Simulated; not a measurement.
# SrTeGa4Se4, a composed functional: a self-consistent calculation at fixed positions

Program: an electronic-structure code (development build), plane waves with its own PAW datasets. The cell is a crystal's, with a point defect. It was generated, and needn't be a real material.

## Input

Lengths are in Å, energies in eV and positions fractional. Keys for the starting density, mixing and convergence are left out.

```yaml
crystal:
  lattice:
    - [-0.124007, 7.210583, -0.131692]
    - [7.014196, -0.124007, 0.009399]
    - [3.438156, 3.640502, -5.498516]
  atoms:
    - { symbol: Sr, position: [0.018862, 0.019277, 0.958121] }
    - { symbol: Te, position: [0.784133, 0.27847, 0.454264] }
    - { symbol: Ga, position: [0.597523, 0.405862, 0.187343] }
    - { symbol: Ga, position: [0.156382, 0.465159, 0.67643] }
    - { symbol: Ga, position: [0.220749, 0.406779, 0.179444] }
    - { symbol: Ga, position: [0.16363, 0.859969, 0.680655] }
    - { symbol: Se, position: [0.93891, 0.677835, 0.660697] }
    - { symbol: Se, position: [0.431178, 0.638509, 0.155147] }
    - { symbol: Se, position: [0.39117, 0.664482, 0.66493] }
    - { symbol: Se, position: [0.408544, 0.205953, 0.168105] }
kpoints:
  mp_grid: { grid: [3, 3, 4], shift: [0.5, 0.5, 0.0] }
magnetization:
  spin_polarized: false
scf:
  occupations: { method: fermi_dirac, width: 0.054 }
  lower_state_search: "off"
hamiltonian:
  pseudopotentials: { kind: paw }
  xc: { exchange: { b88: 0.13, slater: 0.87 }, correlation: pbesol }
basis:
  ecutwfc: 420
```

## Result

- Free energy: -46484.4140 eV per cell, -4648.4414 eV per atom (its zero depends on the PAW datasets)
- Energy extrapolated to zero smearing: -46484.3958 eV per cell
- Valence electrons: 142
- k-points at the start of the run: 19
- Spin: not polarised

Electrons near each atom are the smooth valence density's integral over a sphere (radii in Å: Sr 1.40, Te 1.40, Ga 1.40, Se 1.40). The spheres may overlap, only waves up to 11 Å⁻¹ are summed, and the values aren't ionic charges.

| Atom | Electrons |
|---|---|
| Sr 1 | 8.17 |
| Te 2 | 14.04 |
| Ga 3 | 12.89 |
| Ga 4 | 12.72 |
| Ga 5 | 13.03 |
| Ga 6 | 12.75 |
| Se 7 | 15.32 |
| Se 8 | 15.60 |
| Se 9 | 15.41 |
| Se 10 | 15.74 |

Long-wave Fourier components of the smooth valence density, as its integral over the cell times exp(-iG·r), in electrons:

| h k l | d, Å | Re | Im |
|---|---|---|---|
| 1 0 1 | 6.107 | -9.08 | 29.3 |
| 1 0 0 | 5.907 | -7.12 | -29.3 |
| 0 1 0 | 5.896 | -36.9 | 1.55 |
| 0 1 1 | 5.887 | -37.9 | -0.17 |
| 0 0 1 | 5.435 | -6.30 | -1.63 |
| 1 -1 0 | 5.114 | -0.46 | 0.22 |
| 1 1 1 | 4.939 | -4.09 | 1.47 |
| 1 -1 1 | 3.775 | 26.8 | -15.5 |
| 1 1 2 | 3.699 | 26.2 | -15.4 |
| 1 -1 -1 | 3.675 | 27.4 | 17.4 |
| 1 1 0 | 3.613 | 25.2 | 13.4 |
| 2 0 1 | 3.602 | 23.1 | -2.28 |
| 0 2 1 | 3.506 | 22.0 | 0.27 |
| 1 0 2 | 3.285 | -20.8 | 42.9 |

This state isn't known to be the ground state.
